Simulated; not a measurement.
# Fe4As4S4, LDA: a self-consistent calculation at fixed positions

Program: an electronic-structure code (development build), plane waves with its own PAW datasets. The cell matches entry 1010913 of the Crystallography Open Database, at 0.978 times its volume per atom.

## Input

Lengths are in Å, energies in eV and positions fractional. Keys for the starting density, mixing and convergence are left out.

```yaml
crystal:
  lattice:
    - [-4.71964657, 0.0, 3.18613364]
    - [0.0, -5.60799224, 0.0]
    - [4.71964657, 0.0, 3.18613364]
  atoms:
    - { symbol: Fe, position: [0.275, 0.0, 0.275] }
    - { symbol: Fe, position: [0.725, 0.0, 0.725] }
    - { symbol: Fe, position: [0.725, 0.5, 0.225] }
    - { symbol: Fe, position: [0.275, 0.5, 0.775] }
    - { symbol: As, position: [0.853, 0.872, 0.147] }
    - { symbol: As, position: [0.147, 0.128, 0.853] }
    - { symbol: As, position: [0.147, 0.372, 0.353] }
    - { symbol: As, position: [0.853, 0.628, 0.647] }
    - { symbol: S, position: [0.333, 0.868, 0.667] }
    - { symbol: S, position: [0.667, 0.132, 0.333] }
    - { symbol: S, position: [0.667, 0.368, 0.833] }
    - { symbol: S, position: [0.333, 0.632, 0.167] }
kpoints:
  mp_grid: { grid: [4, 3, 4], shift: [0.5, 0.0, 0.5] }
magnetization:
  spin_polarized: true
scf:
  occupations: { method: gaussian, width: 0.0255 }
hamiltonian:
  pseudopotentials: { kind: paw }
  xc: lda
basis:
  ecutwfc: 420
```

## Result

- Free energy: -40259.7791 eV per cell, -3354.9816 eV per atom (its zero depends on the PAW datasets)
- Energy extrapolated to zero smearing: -40259.7791 eV per cell
- Valence electrons: 148
- k-points at the start of the run: 16
- Spin: collinear, with every site's spin moment under 0.01 μB

Electrons near each atom are the smooth valence density's integral over a sphere (radii in Å: Fe 1.40, As 1.40, S 1.32). The spheres may overlap, only waves up to 11 Å⁻¹ are summed, and the values aren't ionic charges.

| Atom | Electrons |
|---|---|
| Fe 1 | 16.54 |
| Fe 2 | 16.54 |
| Fe 3 | 16.54 |
| Fe 4 | 16.54 |
| As 5 | 14.39 |
| As 6 | 14.39 |
| As 7 | 14.39 |
| As 8 | 14.39 |
| S 9 | 5.60 |
| S 10 | 5.60 |
| S 11 | 5.60 |
| S 12 | 5.60 |

Long-wave Fourier components of the smooth valence density, as its integral over the cell times exp(-iG·r), in electrons:

| h k l | d, Å | Re | Im |
|---|---|---|---|
| 1 0 0 | 5.282 | 13.2 | 0.00 |
| 0 1 1 | 3.845 | 6.46 | 0.00 |
| 0 1 -1 | 3.845 | 6.46 | 0.00 |
| 1 1 0 | 3.845 | -17.4 | 0.00 |
| 1 -1 0 | 3.845 | 17.4 | 0.00 |
| 1 1 -1 | 3.611 | 37.6 | 0.00 |
| 1 -1 -1 | 3.611 | 37.6 | 0.00 |
| 1 0 -2 | 2.821 | -33.6 | 0.00 |
| 0 2 0 | 2.804 | 41.8 | 0.00 |
| 1 1 1 | 2.770 | -9.41 | 0.00 |
| 1 -1 1 | 2.770 | -9.41 | 0.00 |
| 0 0 2 | 2.641 | -54.5 | 0.00 |
| 2 0 0 | 2.641 | -54.5 | 0.00 |
| 1 1 -2 | 2.520 | -9.23 | 0.00 |

This state isn't known to be the ground state.
